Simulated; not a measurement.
# Tb3Ba2, PBE: a self-consistent calculation at fixed positions

Program: an electronic-structure code (development build), plane waves with its own PAW datasets. The cell is a known structure type with other elements put in, then strained and with its atoms displaced. It was generated, and needn't be a real material.

## Input

Lengths are in Å, energies in eV and positions fractional. Keys for the starting density, mixing and convergence are left out.

```yaml
crystal:
  lattice:
    - [-2.400244, 4.020039, 4.991661]
    - [4.7749, -0.013203, -0.001786]
    - [2.378355, 4.004684, -4.989938]
  atoms:
    - { symbol: Tb, position: [0.99826, 0.998861, 0.008596] }
    - { symbol: Tb, position: [0.703437, 0.500275, 0.695217] }
    - { symbol: Tb, position: [0.275945, 0.503258, 0.262476] }
    - { symbol: Ba, position: [0.714609, 0.221217, 0.274986] }
    - { symbol: Ba, position: [0.285001, 0.775601, 0.705091] }
kpoints:
  mp_grid: { grid: [3, 4, 3], shift: [0.5, 0.0, 0.0] }
magnetization:
  spin_polarized: false
scf:
  occupations: { method: fermi_dirac }
  lower_state_search: "off"
hamiltonian:
  pseudopotentials: { kind: paw }
  xc: pbe
basis:
  ecutwfc: 420
```

## Result

- Free energy: -41713.5976 eV per cell, -8342.7195 eV per atom (its zero depends on the PAW datasets)
- Energy extrapolated to zero smearing: -41712.3430 eV per cell
- Valence electrons: 77
- k-points at the start of the run: 19
- Spin: not polarised

Electrons near each atom are the smooth valence density's integral over a sphere (radii in Å: Tb 1.40, Ba 1.40). The spheres may overlap, only waves up to 11 Å⁻¹ are summed, and the values aren't ionic charges.

| Atom | Electrons |
|---|---|
| Tb 1 | 16.93 |
| Tb 2 | 16.91 |
| Tb 3 | 16.95 |
| Ba 4 | 7.44 |
| Ba 5 | 7.43 |

Long-wave Fourier components of the smooth valence density, as its integral over the cell times exp(-iG·r), in electrons:

| h k l | d, Å | Re | Im |
|---|---|---|---|
| 1 0 0 | 6.255 | 5.81 | -0.32 |
| 0 0 1 | 6.252 | 6.40 | -2.04 |
| 1 0 -1 | 4.990 | 34.5 | -0.38 |
| 1 -1 -1 | 4.309 | -11.4 | 2.27 |
| 0 1 0 | 4.306 | -12.5 | 0.44 |
| 1 -1 0 | 4.113 | 9.54 | 0.61 |
| 0 1 1 | 4.093 | 9.59 | -0.69 |
| 1 0 1 | 4.012 | -0.45 | -4.91 |
| 2 -1 -1 | 3.175 | 24.2 | 0.42 |
| 0 1 -1 | 3.173 | 23.7 | -0.33 |
| 1 -1 -2 | 3.166 | 23.3 | -0.44 |
| 1 1 0 | 3.164 | 24.5 | 0.59 |
| 2 0 0 | 3.127 | -15.9 | -2.56 |
| 0 0 2 | 3.126 | -15.7 | -7.86 |

This state isn't known to be the ground state.
